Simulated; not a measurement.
# O2Cl2Ti2, PBE: a self-consistent calculation at fixed positions

Program: an electronic-structure code (development build), plane waves with its own PAW datasets. The cell is strained, with displaced atoms. It was generated, and needn't be a real material.

## Input

Lengths are in Å, energies in eV and positions fractional. Keys for the starting density, mixing and convergence are left out.

```yaml
crystal:
  lattice:
    - [3.938355, -0.047211, 0.122035]
    - [-0.041911, 3.30643, -0.093545]
    - [0.259317, -0.223912, 8.288944]
  atoms:
    - { symbol: O, position: [0.745475, 0.753326, 0.946243] }
    - { symbol: O, position: [0.252721, 0.245562, 0.055019] }
    - { symbol: Cl, position: [0.257374, 0.246122, 0.667562] }
    - { symbol: Cl, position: [0.750858, 0.754503, 0.333794] }
    - { symbol: Ti, position: [0.247131, 0.750939, 0.883765] }
    - { symbol: Ti, position: [0.750697, 0.256791, 0.121897] }
kpoints:
  mp_grid: { grid: [5, 5, 2], shift: [0.5, 0.5, 0.5] }
magnetization:
  spin_polarized: false
scf:
  occupations: { method: fermi_dirac, width: 0.0628 }
  lower_state_search: "off"
hamiltonian:
  pseudopotentials: { kind: paw }
  xc: pbe
basis:
  ecutwfc: 420
```

## Result

- Free energy: -8301.6453 eV per cell, -1383.6075 eV per atom (its zero depends on the PAW datasets)
- Energy extrapolated to zero smearing: -8301.6018 eV per cell
- Valence electrons: 50
- k-points at the start of the run: 25
- Spin: not polarised

Electrons near each atom are the smooth valence density's integral over a sphere (radii in Å: O 0.95, Cl 1.28, Ti 1.40). The spheres may overlap, only waves up to 11 Å⁻¹ are summed, and the values aren't ionic charges.

| Atom | Electrons |
|---|---|
| O 1 | 5.70 |
| O 2 | 5.71 |
| Cl 3 | 6.25 |
| Cl 4 | 6.26 |
| Ti 5 | 11.12 |
| Ti 6 | 11.11 |

Long-wave Fourier components of the smooth valence density, as its integral over the cell times exp(-iG·r), in electrons:

| h k l | d, Å | Re | Im |
|---|---|---|---|
| 0 0 1 | 8.268 | 20.6 | -0.30 |
| 0 0 2 | 4.134 | 4.44 | -0.08 |
| 1 0 0 | 3.932 | -0.19 | 0.02 |
| 1 0 1 | 3.638 | 15.5 | -0.36 |
| 1 0 -1 | 3.469 | -14.8 | -0.07 |
| 0 1 0 | 3.302 | 0.13 | 0.00 |
| 0 1 -1 | 3.125 | 6.62 | -0.06 |
| 0 1 1 | 3.011 | -6.72 | 0.39 |
| 1 0 2 | 2.940 | 2.71 | -0.21 |
| 1 0 -2 | 2.766 | -2.98 | -0.60 |
| 0 0 3 | 2.756 | 2.20 | 0.32 |
| 0 1 -2 | 2.651 | 23.2 | 0.24 |
| 1 -1 0 | 2.557 | 0.66 | -0.51 |
| 0 1 2 | 2.514 | -21.6 | 0.81 |

This state isn't known to be the ground state.
